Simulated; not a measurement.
# Ba2Fe4S6, r2SCAN: a self-consistent calculation at fixed positions

Program: an electronic-structure code (development build), plane waves with its own PAW datasets. The cell matches entry 1527523 of the Crystallography Open Database, at 1.025 times its volume per atom.

## Input

Lengths are in Å, energies in eV and positions fractional. Keys for the starting density, mixing and convergence are left out.

```yaml
crystal:
  lattice:
    - [4.427595, 5.655284, 0.0]
    - [4.427595, -5.655284, 0.0]
    - [0.0, 0.0, -5.329143]
  atoms:
    - { symbol: Ba, position: [0.6859, 0.3141, 0.75] }
    - { symbol: Ba, position: [0.3141, 0.6859, 0.25] }
    - { symbol: Fe, position: [0.8464, 0.8464, 0.0] }
    - { symbol: Fe, position: [0.1536, 0.1536, 0.5] }
    - { symbol: Fe, position: [0.1536, 0.1536, 0.0] }
    - { symbol: Fe, position: [0.8464, 0.8464, 0.5] }
    - { symbol: S, position: [0.5842, 0.8306, 0.75] }
    - { symbol: S, position: [0.4158, 0.1694, 0.25] }
    - { symbol: S, position: [0.8306, 0.5842, 0.25] }
    - { symbol: S, position: [0.1694, 0.4158, 0.75] }
    - { symbol: S, position: [0.1147, 0.8853, 0.75] }
    - { symbol: S, position: [0.8853, 0.1147, 0.25] }
kpoints:
  mp_grid: { grid: [3, 3, 4], shift: [0.0, 0.0, 0.5] }
magnetization:
  spin_polarized: false
scf:
  occupations: { method: gaussian, width: 0.0526 }
  lower_state_search: "off"
hamiltonian:
  pseudopotentials: { kind: paw }
  xc: r2scan
basis:
  ecutwfc: 500
```

## Result

- Free energy: -35317.1096 eV per cell, -2943.0925 eV per atom (its zero depends on the PAW datasets)
- Energy extrapolated to zero smearing: -35317.1069 eV per cell
- Valence electrons: 120
- k-points at the start of the run: 8
- Spin: not polarised

Electrons near each atom are the smooth valence density's integral over a sphere (radii in Å: Ba 1.40, Fe 1.40, S 1.32). The spheres may overlap, only waves up to 11 Å⁻¹ are summed, and the values aren't ionic charges.

| Atom | Electrons |
|---|---|
| Ba 1 | 7.29 |
| Ba 2 | 7.29 |
| Fe 3 | 15.91 |
| Fe 4 | 15.91 |
| Fe 5 | 15.91 |
| Fe 6 | 15.91 |
| S 7 | 5.37 |
| S 8 | 5.37 |
| S 9 | 5.37 |
| S 10 | 5.37 |
| S 11 | 5.49 |
| S 12 | 5.49 |

Long-wave Fourier components of the smooth valence density, as its integral over the cell times exp(-iG·r), in electrons:

| h k l | d, Å | Re | Im |
|---|---|---|---|
| 0 1 0 | 6.973 | 31.5 | 0.00 |
| 1 0 0 | 6.973 | 31.5 | 0.00 |
| 1 -1 0 | 5.655 | 49.5 | 0.00 |
| 1 1 0 | 4.428 | -13.9 | 0.00 |
| 0 1 1 | 4.234 | 1.79 | 0.00 |
| 0 1 -1 | 4.234 | -1.79 | 0.00 |
| 1 0 1 | 4.234 | -1.79 | 0.00 |
| 1 0 -1 | 4.234 | 1.79 | 0.00 |
| 1 -1 1 | 3.878 | -0.57 | 0.00 |
| 1 -1 -1 | 3.878 | 0.57 | 0.00 |
| 0 2 0 | 3.486 | -22.7 | 0.00 |
| 2 0 0 | 3.486 | -22.7 | 0.00 |
| 1 -2 0 | 3.469 | 34.8 | 0.00 |
| 2 -1 0 | 3.469 | 34.8 | 0.00 |

This state isn't known to be the ground state.
